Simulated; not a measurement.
# Ir4B2, PBE with spin-orbit coupling: a self-consistent calculation at fixed positions

Program: an electronic-structure code (development build), plane waves with its own PAW datasets. The cell is a known structure type with other elements put in, at an estimated volume. It was generated, and needn't be a real material.

## Input

Lengths are in Å, energies in eV and positions fractional. Keys for the starting density, mixing and convergence are left out.

```yaml
crystal:
  lattice:
    - [0.0, 3.28902629, 3.28902629]
    - [3.28902629, 0.0, 3.28902629]
    - [3.28902629, 3.28902629, 0.0]
  atoms:
    - { symbol: Ir, position: [0.625, 0.625, 0.625], spin: 1, spin_axis: [0.70711, 0.70711, 0.0] }
    - { symbol: Ir, position: [0.125, 0.625, 0.625], spin: 1, spin_axis: [0.70711, 0.70711, 0.0] }
    - { symbol: Ir, position: [0.625, 0.625, 0.125], spin: 1, spin_axis: [0.70711, 0.70711, 0.0] }
    - { symbol: Ir, position: [0.625, 0.125, 0.625], spin: 1, spin_axis: [0.70711, 0.70711, 0.0] }
    - { symbol: B, position: [0.0, 0.0, 0.0] }
    - { symbol: B, position: [0.25, 0.25, 0.25] }
kpoints:
  mp_grid: { grid: [5, 5, 5], shift: [0.0, 0.0, 0.0] }
magnetization:
  noncollinear: true
  spin_orbit: true
scf:
  occupations: { method: fermi_dirac }
hamiltonian:
  pseudopotentials: { kind: paw_fr }
  xc: pbe
basis:
  ecutwfc: 420
```

## Result

- Free energy: -48164.3668 eV per cell, -8027.3945 eV per atom (its zero depends on the PAW datasets)
- Energy extrapolated to zero smearing: -48164.2831 eV per cell
- Valence electrons: 74
- k-points at the start of the run: 27
- Spin: spinor wavefunctions, with every site's spin moment under 0.01 μB

Electrons near each atom are the smooth valence density's integral over a sphere (radii in Å: Ir 1.40, B 1.15). The spheres may overlap, only waves up to 11 Å⁻¹ are summed, and the values aren't ionic charges.

| Atom | Electrons |
|---|---|
| Ir 1 | 17.31 |
| Ir 2 | 17.31 |
| Ir 3 | 17.31 |
| Ir 4 | 17.31 |
| B 5 | 2.27 |
| B 6 | 2.27 |

Long-wave Fourier components of the smooth valence density, as its integral over the cell times exp(-iG·r), in electrons:

| h k l | d, Å | Re | Im |
|---|---|---|---|
| 0 1 0 | 3.798 | -15.2 | 15.2 |
| 1 0 0 | 3.798 | -15.2 | 15.2 |
| 0 0 1 | 3.798 | -15.2 | 15.2 |
| 1 1 1 | 3.798 | -15.2 | -15.2 |
| 1 -1 0 | 2.326 | 1.30 | 0.00 |
| 0 1 -1 | 2.326 | 1.30 | 0.00 |
| 1 0 -1 | 2.326 | 1.30 | 0.00 |
| 1 2 1 | 2.326 | 1.30 | 0.00 |
| 2 1 1 | 2.326 | 1.30 | 0.00 |
| 1 1 2 | 2.326 | 1.30 | 0.00 |
| 0 2 1 | 1.983 | 8.28 | 8.28 |
| 1 1 -1 | 1.983 | 8.28 | -8.28 |
| 1 2 0 | 1.983 | 8.28 | 8.28 |
| 1 -1 1 | 1.983 | 8.28 | -8.28 |

This state isn't known to be the ground state.
